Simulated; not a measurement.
# O8Sr4Pr2, RPBE: a self-consistent calculation at fixed positions

Program: an electronic-structure code (development build), plane waves with its own PAW datasets. The cell is disordered. It was generated, and needn't be a real material.

## Input

Lengths are in Å, energies in eV and positions fractional. Keys for the starting density, mixing and convergence are left out.

```yaml
crystal:
  lattice:
    - [6.167597, 0.573608, 0.185509]
    - [-1.041888, 6.061568, 0.264471]
    - [-0.294228, -0.058789, 5.986321]
  atoms:
    - { symbol: O, position: [0.124926, 0.884193, 0.452617] }
    - { symbol: O, position: [0.149836, 0.318116, 0.15246] }
    - { symbol: O, position: [0.793028, 0.963034, 0.236236] }
    - { symbol: O, position: [0.097255, 0.576569, 0.841855] }
    - { symbol: Sr, position: [0.533332, 0.285768, 0.194671] }
    - { symbol: Sr, position: [0.948288, 0.543932, 0.377358] }
    - { symbol: Sr, position: [0.692721, 0.72538, 0.932026] }
    - { symbol: Sr, position: [0.167785, 0.963156, 0.89751] }
    - { symbol: Pr, position: [0.477562, 0.734558, 0.43748] }
    - { symbol: Pr, position: [0.666462, 0.207795, 0.703865] }
    - { symbol: O, position: [0.400696, 0.445401, 0.845949] }
    - { symbol: O, position: [0.213244, 0.071373, 0.277481] }
    - { symbol: O, position: [0.977359, 0.055905, 0.554858] }
    - { symbol: O, position: [0.992519, 0.330036, 0.925203] }
kpoints:
  mp_grid: { grid: [3, 3, 3], shift: [0.5, 0.0, 0.5] }
magnetization:
  spin_polarized: false
scf:
  occupations: { method: fermi_dirac }
  lower_state_search: "off"
hamiltonian:
  pseudopotentials: { kind: paw }
  xc: rpbe
basis:
  ecutwfc: 420
```

## Result

- Free energy: -32631.5278 eV per cell, -2330.8234 eV per atom (its zero depends on the PAW datasets)
- Energy extrapolated to zero smearing: -32631.0327 eV per cell
- Valence electrons: 114
- k-points at the start of the run: 14
- Spin: not polarised

Electrons near each atom are the smooth valence density's integral over a sphere (radii in Å: O 0.95, Sr 1.40, Pr 1.40). The spheres may overlap, only waves up to 11 Å⁻¹ are summed, and the values aren't ionic charges.

| Atom | Electrons |
|---|---|
| O 1 | 5.63 |
| O 2 | 5.55 |
| O 3 | 5.52 |
| O 4 | 5.48 |
| Sr 5 | 8.38 |
| Sr 6 | 8.24 |
| Sr 7 | 8.30 |
| Sr 8 | 8.20 |
| Pr 9 | 10.57 |
| Pr 10 | 10.63 |
| O 11 | 5.54 |
| O 12 | 5.58 |
| O 13 | 5.57 |
| O 14 | 5.50 |

Long-wave Fourier components of the smooth valence density, as its integral over the cell times exp(-iG·r), in electrons:

| h k l | d, Å | Re | Im |
|---|---|---|---|
| 1 0 0 | 6.178 | 6.54 | -1.61 |
| 0 1 0 | 6.133 | 3.49 | -4.25 |
| 0 0 1 | 5.988 | 1.55 | -2.54 |
| 1 -1 0 | 4.526 | 5.12 | -0.09 |
| 0 1 1 | 4.373 | -8.30 | -14.3 |
| 1 0 -1 | 4.336 | 3.77 | -2.38 |
| 1 0 1 | 4.264 | -2.86 | -2.81 |
| 0 1 -1 | 4.201 | -9.70 | -4.09 |
| 1 1 0 | 4.198 | 5.32 | -2.26 |
| 1 -1 -1 | 3.686 | 8.70 | 9.09 |
| 1 -1 1 | 3.540 | 4.50 | -5.53 |
| 1 1 1 | 3.463 | -16.7 | 14.1 |
| 1 1 -1 | 3.411 | -8.08 | -6.33 |
| 2 0 0 | 3.089 | 7.38 | -16.6 |

This state isn't known to be the ground state.
